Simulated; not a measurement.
# CaCuO2, a composed functional: a self-consistent calculation at fixed positions

Program: an electronic-structure code (development build), plane waves with its own PAW datasets. The cell matches entry 1525980 of the Crystallography Open Database, at 0.977 times its volume per atom.

## Input

Lengths are in Å, energies in eV and positions fractional. Keys for the starting density, mixing and convergence are left out.

```yaml
crystal:
  lattice:
    - [3.86618811, 0.0, 0.0]
    - [0.0, 3.86618811, 0.0]
    - [0.0, 0.0, 3.18561202]
  atoms:
    - { symbol: Ca, position: [0.5, 0.5, 0.5], spin: 0.0 }
    - { symbol: Cu, position: [0.0, 0.0, 0.0], spin: 1.0 }
    - { symbol: O, position: [0.0, 0.5, 0.0], spin: 0.0 }
    - { symbol: O, position: [0.5, 0.0, 0.0], spin: 0.0 }
kpoints:
  mp_grid: { grid: [5, 5, 6], shift: [0, 0, 0] }
magnetization:
  spin_polarized: true
scf:
  occupations: { method: fermi_dirac, width: 0.0692 }
hamiltonian:
  pseudopotentials: { kind: paw }
  xc:
    exchange: pbe
    correlation: pbe
    exx: { coeff: 0.468, omega: 0.167 }
basis:
  ecutwfc: 420
```

## Result

- Free energy: -9578.6619 eV per cell, -2394.6655 eV per atom (its zero depends on the PAW datasets)
- Energy extrapolated to zero smearing: -9578.6619 eV per cell
- Valence electrons: 41
- k-points at the start of the run: 24
- Spin: collinear
- Total spin moment of the cell: about 1.0 μB

Electrons near each atom are the smooth valence density's integral over a sphere (radii in Å: Ca 1.40, Cu 1.40, O 0.95). The spheres may overlap, only waves up to 11 Å⁻¹ are summed, and the values aren't ionic charges. The spin moments are the program's own, from other spheres that don't overlap.

| Atom | Electrons | Spin moment, μB |
|---|---|---|
| Ca 1 | 8.51 | 0.00 |
| Cu 2 | 19.08 | 0.83 |
| O 3 | 5.79 | 0.10 |
| O 4 | 5.79 | 0.10 |

Long-wave Fourier components of the smooth valence density, as its integral over the cell times exp(-iG·r), in electrons:

| h k l | d, Å | Re | Im |
|---|---|---|---|
| 0 1 0 | 3.866 | 8.99 | 0.00 |
| 1 0 0 | 3.866 | 8.99 | 0.00 |
| 0 0 1 | 3.186 | 18.5 | 0.00 |
| 1 1 0 | 2.734 | 10.3 | 0.00 |
| 1 -1 0 | 2.734 | 10.3 | 0.00 |
| 0 1 1 | 2.458 | 17.7 | 0.00 |
| 0 1 -1 | 2.458 | 17.7 | 0.00 |
| 1 0 1 | 2.458 | 17.7 | 0.00 |
| 1 0 -1 | 2.458 | 17.7 | 0.00 |
| 1 1 1 | 2.075 | 1.55 | 0.00 |
| 1 1 -1 | 2.075 | 1.55 | 0.00 |
| 1 -1 1 | 2.075 | 1.55 | 0.00 |
| 1 -1 -1 | 2.075 | 1.55 | 0.00 |
| 0 2 0 | 1.933 | 20.3 | 0.00 |

This state isn't known to be the ground state.
